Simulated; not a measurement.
# VOs, a composed functional: a self-consistent calculation at fixed positions

Program: an electronic-structure code (development build), plane waves with its own PAW datasets. The cell is a known structure type with other elements put in, at an estimated volume. It was generated, and needn't be a real material.

## Input

Lengths are in Å, energies in eV and positions fractional. Keys for the starting density, mixing and convergence are left out.

```yaml
crystal:
  lattice:
    - [3.082541, 0.0, 0.0]
    - [0.0, 3.082541, 0.0]
    - [0.0, 0.0, 3.082541]
  atoms:
    - { symbol: V, position: [0.5, 0.5, 0.5], spin: 2.0 }
    - { symbol: Os, position: [0.0, 0.0, 0.0], spin: -2.0 }
kpoints:
  mp_grid: { grid: [6, 6, 6], shift: [0, 0, 0] }
magnetization:
  spin_polarized: true
scf:
  occupations: { method: fermi_dirac, width: 0.0104 }
hamiltonian:
  pseudopotentials: { kind: paw }
  xc:
    exchange: hjs_pbesol
    correlation: pbesol
    exx: { coeff: 0.217, omega: 0.151 }
basis:
  ecutwfc: 420
```

## Result

- Free energy: -14173.4166 eV per cell, -7086.7083 eV per atom (its zero depends on the PAW datasets)
- Energy extrapolated to zero smearing: -14173.4165 eV per cell
- Valence electrons: 29
- k-points at the start of the run: 20
- Spin: collinear
- Total spin moment of the cell: about 1.0 μB

Electrons near each atom are the smooth valence density's integral over a sphere (radii in Å: V 1.40, Os 1.40). The spheres may overlap, only waves up to 11 Å⁻¹ are summed, and the values aren't ionic charges. The spin moments are the program's own, from other spheres that don't overlap.

| Atom | Electrons | Spin moment, μB |
|---|---|---|
| V 1 | 12.43 | 1.26 |
| Os 2 | 14.88 | -0.34 |

Long-wave Fourier components of the smooth valence density, as its integral over the cell times exp(-iG·r), in electrons:

| h k l | d, Å | Re | Im |
|---|---|---|---|
| 0 0 1 | 3.083 | 0.85 | 0.00 |
| 0 1 0 | 3.083 | 0.85 | 0.00 |
| 1 0 0 | 3.083 | 0.85 | 0.00 |
| 0 1 1 | 2.180 | 12.0 | 0.00 |
| 0 1 -1 | 2.180 | 12.0 | 0.00 |
| 1 0 1 | 2.180 | 12.0 | 0.00 |
| 1 0 -1 | 2.180 | 12.0 | 0.00 |
| 1 1 0 | 2.180 | 12.0 | 0.00 |
| 1 -1 0 | 2.180 | 12.0 | 0.00 |
| 1 1 1 | 1.780 | -0.90 | 0.00 |
| 1 1 -1 | 1.780 | -0.90 | 0.00 |
| 1 -1 1 | 1.780 | -0.90 | 0.00 |
| 1 -1 -1 | 1.780 | -0.90 | 0.00 |
| 0 0 2 | 1.541 | 6.53 | 0.00 |

This state isn't known to be the ground state.
